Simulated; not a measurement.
# Ni2Se2, PBE +U with spin-orbit coupling: a self-consistent calculation at fixed positions

Program: an electronic-structure code (development build), plane waves with its own PAW datasets. The cell is a known structure type with other elements put in, at an estimated volume. It was generated, and needn't be a real material.

## Input

Lengths are in Å, energies in eV and positions fractional. Keys for the starting density, mixing and convergence are left out.

```yaml
crystal:
  lattice:
    - [1.705308, 2.953675, 0.0]
    - [-1.705308, 2.953675, 0.0]
    - [0.0, 0.0, 5.960671]
  atoms:
    - { symbol: Ni, position: [0.0, 0.0, 0.0], spin: 2, spin_axis: [0.0, 0.0, 1.0] }
    - { symbol: Ni, position: [0.0, 0.0, 0.5], spin: -2, spin_axis: [0.0, 0.0, 1.0] }
    - { symbol: Se, position: [0.33333, 0.33334, 0.25] }
    - { symbol: Se, position: [0.66666, 0.66667, 0.75] }
kpoints:
  mp_grid: { grid: [6, 6, 3], shift: [0.0, 0.0, 0.0] }
magnetization:
  noncollinear: true
  spin_orbit: true
scf:
  occupations: { method: fermi_dirac }
hamiltonian:
  pseudopotentials: { kind: paw_fr }
  xc: pbe
  hubbard:
    projectors: all-electron-ortho-atomic
    sites: [{ species: Ni, l: d, u_eff: 3.73 }]
basis:
  ecutwfc: 420
```

## Result

- Free energy: -22616.1296 eV per cell, -5654.0324 eV per atom (its zero depends on the PAW datasets)
- Energy extrapolated to zero smearing: -22616.1085 eV per cell
- Valence electrons: 68
- k-points at the start of the run: 14
- Spin: spinor wavefunctions
- Total spin moment of the cell: about (0.0, 0.0, 0.0) μB

Electrons near each atom are the smooth valence density's integral over a sphere (radii in Å: Ni 1.38, Se 1.40). The spheres may overlap, only waves up to 11 Å⁻¹ are summed, and the values aren't ionic charges. The spin moments are the program's own, under a smooth weight round each atom that overlaps its neighbours', so an atom can show some of a neighbour's spin and they needn't add up to the total.

| Atom | Electrons | Spin moment (x, y, z), μB |
|---|---|---|
| Ni 1 | 17.67 | 0.00, 0.00, 0.97 |
| Ni 2 | 17.67 | 0.00, 0.00, -0.97 |
| Se 3 | 15.26 | 0.00, 0.00, 0.00 |
| Se 4 | 15.26 | 0.00, 0.00, 0.00 |

Eigenvalues of the Hubbard occupation matrices (spin and orbital together):

- Ni 1 3d: 0.45 0.46 0.97 0.97 0.98 0.98 0.98 0.98 0.98 0.99
- Ni 2 3d: 0.45 0.46 0.97 0.97 0.98 0.98 0.98 0.98 0.98 0.99

Long-wave Fourier components of the smooth valence density, as its integral over the cell times exp(-iG·r), in electrons:

| h k l | d, Å | Re | Im |
|---|---|---|---|
| 0 0 2 | 2.980 | 5.44 | 0.00 |
| 0 1 0 | 2.954 | 16.2 | 0.00 |
| 1 0 0 | 2.954 | 16.2 | 0.00 |
| 1 1 0 | 2.954 | 16.2 | 0.00 |
| 0 1 1 | 2.647 | -17.3 | 0.00 |
| 0 1 -1 | 2.647 | 17.3 | 0.00 |
| 1 0 1 | 2.647 | -17.3 | 0.00 |
| 1 0 -1 | 2.647 | 17.3 | 0.00 |
| 1 1 1 | 2.647 | 17.3 | 0.00 |
| 1 1 -1 | 2.647 | -17.3 | 0.00 |
| 0 1 2 | 2.098 | 29.9 | 0.00 |
| 0 1 -2 | 2.098 | 29.9 | 0.00 |
| 1 0 2 | 2.098 | 29.9 | 0.00 |
| 1 0 -2 | 2.098 | 29.9 | 0.00 |

This state isn't known to be the ground state.
